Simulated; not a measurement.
# Cs2FeBr6K, PBE: a self-consistent calculation at fixed positions

Program: an electronic-structure code (development build), plane waves with its own PAW datasets. The cell is a known structure type with other elements put in, then strained and with its atoms displaced. It was generated, and needn't be a real material.

## Input

Lengths are in Å, energies in eV and positions fractional. Keys for the starting density, mixing and convergence are left out.

```yaml
crystal:
  lattice:
    - [0.144184, 5.215319, 5.506779]
    - [5.475856, 0.087097, 5.563867]
    - [5.536297, 5.332847, 0.026656]
  atoms:
    - { symbol: Cs, position: [0.784897, 0.724475, 0.726569] }
    - { symbol: Cs, position: [0.295166, 0.2511, 0.235718] }
    - { symbol: Fe, position: [0.003597, 0.967981, 0.007783] }
    - { symbol: Br, position: [0.772336, 0.745606, 0.234778] }
    - { symbol: Br, position: [0.253922, 0.20336, 0.772629] }
    - { symbol: Br, position: [0.243103, 0.802765, 0.762664] }
    - { symbol: Br, position: [0.736075, 0.232822, 0.253994] }
    - { symbol: Br, position: [0.756369, 0.25587, 0.785783] }
    - { symbol: Br, position: [0.235625, 0.766581, 0.229109] }
    - { symbol: K, position: [0.50472, 0.495814, 0.48289] }
kpoints:
  mp_grid: { grid: [3, 3, 3], shift: [0.5, 0.0, 0.0] }
magnetization:
  spin_polarized: false
scf:
  occupations: { method: fermi_dirac }
  lower_state_search: "off"
hamiltonian:
  pseudopotentials: { kind: paw }
  xc: pbe
basis:
  ecutwfc: 420
```

## Result

- Free energy: -34069.2932 eV per cell, -3406.9293 eV per atom (its zero depends on the PAW datasets)
- Energy extrapolated to zero smearing: -34069.1629 eV per cell
- Valence electrons: 85
- k-points at the start of the run: 14
- Spin: not polarised

Electrons near each atom are the smooth valence density's integral over a sphere (radii in Å: Cs 1.40, Fe 1.40, Br 1.40, K 1.40). The spheres may overlap, only waves up to 11 Å⁻¹ are summed, and the values aren't ionic charges.

| Atom | Electrons |
|---|---|
| Cs 1 | 6.69 |
| Cs 2 | 6.70 |
| Fe 3 | 15.56 |
| Br 4 | 6.10 |
| Br 5 | 6.07 |
| Br 6 | 6.17 |
| Br 7 | 6.11 |
| Br 8 | 6.11 |
| Br 9 | 6.15 |
| K 10 | 8.01 |

Long-wave Fourier components of the smooth valence density, as its integral over the cell times exp(-iG·r), in electrons:

| h k l | d, Å | Re | Im |
|---|---|---|---|
| 1 1 1 | 6.325 | 15.1 | 0.42 |
| 0 0 1 | 6.287 | 10.4 | -1.74 |
| 0 1 0 | 6.185 | 9.94 | 2.41 |
| 1 0 0 | 6.101 | 7.69 | 0.01 |
| 1 1 0 | 5.521 | 19.7 | 2.86 |
| 0 1 1 | 5.431 | 20.0 | 2.70 |
| 1 0 1 | 5.228 | 19.9 | 0.38 |
| 1 2 1 | 3.902 | 19.8 | 3.64 |
| 1 0 -1 | 3.842 | 18.8 | -3.66 |
| 1 1 2 | 3.841 | 20.1 | 5.39 |
| 0 1 -1 | 3.808 | 19.2 | 0.57 |
| 2 1 1 | 3.785 | 18.6 | -0.29 |
| 1 -1 0 | 3.696 | 18.2 | -9.87 |
| 2 2 1 | 3.328 | 7.23 | 2.57 |

This state isn't known to be the ground state.
